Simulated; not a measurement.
# Ba2Sb2Li2, r2SCAN: a self-consistent calculation at fixed positions

Program: an electronic-structure code (development build), plane waves with its own PAW datasets. The cell is strained, with displaced atoms. It was generated, and needn't be a real material.

## Input

Lengths are in Å, energies in eV and positions fractional. Keys for the starting density, mixing and convergence are left out.

```yaml
crystal:
  lattice:
    - [4.922175, 0.027751, -0.01673]
    - [-2.437055, 4.250649, 0.004081]
    - [-0.030787, -0.009103, 8.971083]
  atoms:
    - { symbol: Ba, position: [0.003503, 0.015142, 0.995904] }
    - { symbol: Ba, position: [0.020878, 0.991162, 0.524571] }
    - { symbol: Sb, position: [0.688021, 0.326509, 0.2548] }
    - { symbol: Sb, position: [0.330069, 0.635876, 0.750541] }
    - { symbol: Li, position: [0.330778, 0.680829, 0.253497] }
    - { symbol: Li, position: [0.687239, 0.36738, 0.749891] }
kpoints:
  mp_grid: { grid: [4, 4, 2], shift: [0.5, 0.0, 0.0] }
magnetization:
  spin_polarized: false
scf:
  occupations: { method: cold, width: 0.0985 }
  lower_state_search: "off"
hamiltonian:
  pseudopotentials: { kind: paw }
  xc: r2scan
basis:
  ecutwfc: 500
```

## Result

- Free energy: -25344.0459 eV per cell, -4224.0077 eV per atom (its zero depends on the PAW datasets)
- Energy extrapolated to zero smearing: -25344.0459 eV per cell
- Valence electrons: 56
- k-points at the start of the run: 16
- Spin: not polarised

Electrons near each atom are the smooth valence density's integral over a sphere (radii in Å: Ba 1.40, Sb 1.40, Li 1.40). The spheres may overlap, only waves up to 11 Å⁻¹ are summed, and the values aren't ionic charges.

| Atom | Electrons |
|---|---|
| Ba 1 | 7.35 |
| Ba 2 | 7.35 |
| Sb 3 | 13.19 |
| Sb 4 | 13.27 |
| Li 5 | 2.62 |
| Li 6 | 2.67 |

Long-wave Fourier components of the smooth valence density, as the integral over the cell of the density times exp(-iG·r), in electrons:

| h k l | d, Å | Re | Im |
|---|---|---|---|
| 0 0 1 | 8.971 | -0.35 | 1.50 |
| 0 0 2 | 4.486 | -16.6 | -0.59 |
| 1 0 0 | 4.284 | -0.71 | -0.20 |
| 0 1 0 | 4.264 | -4.17 | -1.38 |
| 1 -1 0 | 4.242 | -2.57 | 1.19 |
| 1 0 -1 | 3.876 | -15.7 | 0.27 |
| 1 0 1 | 3.855 | 16.0 | 0.21 |
| 0 1 -1 | 3.854 | 14.5 | 1.29 |
| 0 1 1 | 3.848 | -14.1 | -2.23 |
| 1 -1 -1 | 3.842 | 15.0 | -2.95 |
| 1 -1 1 | 3.828 | -14.3 | 5.93 |
| 1 0 -2 | 3.109 | 17.1 | 0.17 |
| 0 1 -2 | 3.094 | 18.8 | 1.97 |
| 1 -1 -2 | 3.090 | 17.8 | -0.55 |

This state isn't known to be the ground state.
